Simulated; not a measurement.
# MgPd, PBE: a self-consistent calculation at fixed positions

Program: an electronic-structure code (development build), plane waves with its own PAW datasets. The cell matches entry 1538006 of the Crystallography Open Database, at 1.043 times its volume per atom.

## Input

Lengths are in Å, energies in eV and positions fractional. Keys for the starting density, mixing and convergence are left out.

```yaml
crystal:
  lattice:
    - [3.204741, 0.0, 0.0]
    - [0.0, 3.204741, 0.0]
    - [0.0, 0.0, 3.204741]
  atoms:
    - { symbol: Mg, position: [0.0, 0.0, 0.0] }
    - { symbol: Pd, position: [0.5, 0.5, 0.5] }
kpoints:
  mp_grid: { grid: [6, 6, 6], shift: [0.5, 0.5, 0.5] }
magnetization:
  spin_polarized: false
scf:
  occupations: { method: fermi_dirac }
  lower_state_search: "off"
hamiltonian:
  pseudopotentials: { kind: paw }
  xc: pbe
basis:
  ecutwfc: 420
```

## Result

- Free energy: -8898.1028 eV per cell, -4449.0514 eV per atom (its zero depends on the PAW datasets)
- Energy extrapolated to zero smearing: -8898.0876 eV per cell
- Valence electrons: 28
- k-points at the start of the run: 10
- Spin: not polarised

Electrons near each atom are the smooth valence density's integral over a sphere (radii in Å: Mg 1.40, Pd 1.40). The spheres may overlap, only waves up to 11 Å⁻¹ are summed, and the values aren't ionic charges.

| Atom | Electrons |
|---|---|
| Mg 1 | 9.14 |
| Pd 2 | 17.27 |

Long-wave Fourier components of the smooth valence density, as its integral over the cell times exp(-iG·r), in electrons:

| h k l | d, Å | Re | Im |
|---|---|---|---|
| 0 0 1 | 3.205 | -4.94 | 0.00 |
| 0 1 0 | 3.205 | -4.94 | 0.00 |
| 1 0 0 | 3.205 | -4.94 | 0.00 |
| 0 1 1 | 2.266 | 14.9 | 0.00 |
| 0 1 -1 | 2.266 | 14.9 | 0.00 |
| 1 0 1 | 2.266 | 14.9 | 0.00 |
| 1 0 -1 | 2.266 | 14.9 | 0.00 |
| 1 1 0 | 2.266 | 14.9 | 0.00 |
| 1 -1 0 | 2.266 | 14.9 | 0.00 |
| 1 1 1 | 1.850 | -1.05 | 0.00 |
| 1 1 -1 | 1.850 | -1.05 | 0.00 |
| 1 -1 1 | 1.850 | -1.05 | 0.00 |
| 1 -1 -1 | 1.850 | -1.05 | 0.00 |
| 0 0 2 | 1.602 | 9.82 | 0.00 |

This state isn't known to be the ground state.
